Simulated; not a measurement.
# RbO2Yb, PBE: a self-consistent calculation at fixed positions

Program: an electronic-structure code (development build), plane waves with its own PAW datasets. The cell is strained, with displaced atoms. It was generated, and needn't be a real material.

## Input

Lengths are in Å, energies in eV and positions fractional. Keys for the starting density, mixing and convergence are left out.

```yaml
crystal:
  lattice:
    - [1.671539, 3.126322, -0.056701]
    - [-1.701037, 3.143353, 0.001648]
    - [-0.099906, -2.149672, 6.397352]
  atoms:
    - { symbol: Rb, position: [0.977286, 0.994302, 0.995129] }
    - { symbol: O, position: [0.228659, 0.196504, 0.679574] }
    - { symbol: O, position: [0.787795, 0.745363, 0.334326] }
    - { symbol: Yb, position: [0.521015, 0.502629, 0.512406] }
kpoints:
  mp_grid: { grid: [6, 6, 3], shift: [0.0, 0.5, 0.5] }
magnetization:
  spin_polarized: false
scf:
  occupations: { method: fermi_dirac }
  lower_state_search: "off"
hamiltonian:
  pseudopotentials: { kind: paw }
  xc: pbe
basis:
  ecutwfc: 420
```

## Result

- Free energy: -18201.3246 eV per cell, -4550.3311 eV per atom (its zero depends on the PAW datasets)
- Energy extrapolated to zero smearing: -18201.2065 eV per cell
- Valence electrons: 45
- k-points at the start of the run: 54
- Spin: not polarised

Electrons near each atom are the smooth valence density's integral over a sphere (radii in Å: Rb 1.40, O 0.95, Yb 1.40). The spheres may overlap, only waves up to 11 Å⁻¹ are summed, and the values aren't ionic charges.

| Atom | Electrons |
|---|---|
| Rb 1 | 7.53 |
| O 2 | 5.68 |
| O 3 | 5.63 |
| Yb 4 | 22.19 |

Long-wave Fourier components of the smooth valence density, as its integral over the cell times exp(-iG·r), in electrons:

| h k l | d, Å | Re | Im |
|---|---|---|---|
| 0 0 1 | 6.375 | -19.6 | 2.12 |
| 0 0 2 | 3.188 | 15.8 | -1.90 |
| 1 1 -1 | 3.102 | -11.0 | 2.06 |
| 1 1 0 | 2.962 | 11.6 | -2.80 |
| 0 1 0 | 2.956 | -10.7 | 0.66 |
| 1 0 0 | 2.905 | -10.2 | 2.58 |
| 1 0 -1 | 2.856 | 11.3 | -0.35 |
| 0 1 -1 | 2.829 | 11.5 | -0.87 |
| 1 1 -2 | 2.644 | 25.2 | 2.00 |
| 0 1 1 | 2.555 | 24.4 | -0.26 |
| 1 0 1 | 2.472 | 23.2 | -3.04 |
| 1 1 1 | 2.403 | -5.32 | 4.23 |
| 1 0 -2 | 2.385 | -5.83 | 0.10 |
| 0 1 -2 | 2.327 | -5.72 | -0.54 |

This state isn't known to be the ground state.
